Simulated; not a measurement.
# ZrSn, a composed functional: a self-consistent calculation at fixed positions

Program: an electronic-structure code (development build), plane waves with its own PAW datasets. The cell is a crystal's, with a point defect. It was generated, and needn't be a real material.

## Input

Lengths are in Å, energies in eV and positions fractional. Keys for the starting density, mixing and convergence are left out.

```yaml
crystal:
  lattice:
    - [-0.10642, 3.113444, 3.279422]
    - [2.910192, -0.036264, 3.209267]
    - [2.84663, 2.979726, 0.027298]
  atoms:
    - { symbol: Zr, position: [0.224113, 0.264005, 0.261747] }
    - { symbol: Sn, position: [0.000693, 0.004063, 0.992164] }
kpoints:
  mp_grid: { grid: [5, 5, 5], shift: [0.5, 0.0, 0.0] }
magnetization:
  spin_polarized: false
scf:
  occupations: { method: gaussian, width: 0.0111 }
  lower_state_search: "off"
hamiltonian:
  pseudopotentials: { kind: paw }
  xc: { exchange: r2scan, correlation: pbe }
basis:
  ecutwfc: 500
```

## Result

- Free energy: -10230.9230 eV per cell, -5115.4615 eV per atom (its zero depends on the PAW datasets)
- Energy extrapolated to zero smearing: -10230.9230 eV per cell
- Valence electrons: 26
- k-points at the start of the run: 63
- Spin: not polarised

Electrons near each atom are the smooth valence density's integral over a sphere (radii in Å: Zr 1.40, Sn 1.40). The spheres may overlap, only waves up to 11 Å⁻¹ are summed, and the values aren't ionic charges.

| Atom | Electrons |
|---|---|
| Zr 1 | 10.10 |
| Sn 2 | 12.80 |

Long-wave Fourier components of the smooth valence density, as its integral over the cell times exp(-iG·r), in electrons:

| h k l | d, Å | Re | Im |
|---|---|---|---|
| 1 0 0 | 3.664 | 10.8 | -7.10 |
| 0 1 0 | 3.560 | 8.83 | -7.14 |
| 1 1 1 | 3.490 | 9.31 | 6.98 |
| 0 0 1 | 3.453 | 8.71 | -6.23 |
| 1 1 0 | 3.229 | 2.39 | -0.75 |
| 1 0 1 | 3.060 | 2.35 | -0.16 |
| 0 1 1 | 2.928 | 2.37 | 1.11 |
| 2 1 1 | 2.256 | 10.0 | 0.73 |
| 0 1 -1 | 2.188 | 9.52 | -0.50 |
| 1 0 -1 | 2.183 | 9.50 | 0.55 |
| 1 -1 0 | 2.178 | 9.51 | 1.06 |
| 1 2 1 | 2.156 | 9.39 | -0.36 |
| 1 1 2 | 2.058 | 8.73 | 0.13 |
| 2 1 0 | 1.954 | 4.20 | 2.77 |

This state isn't known to be the ground state.
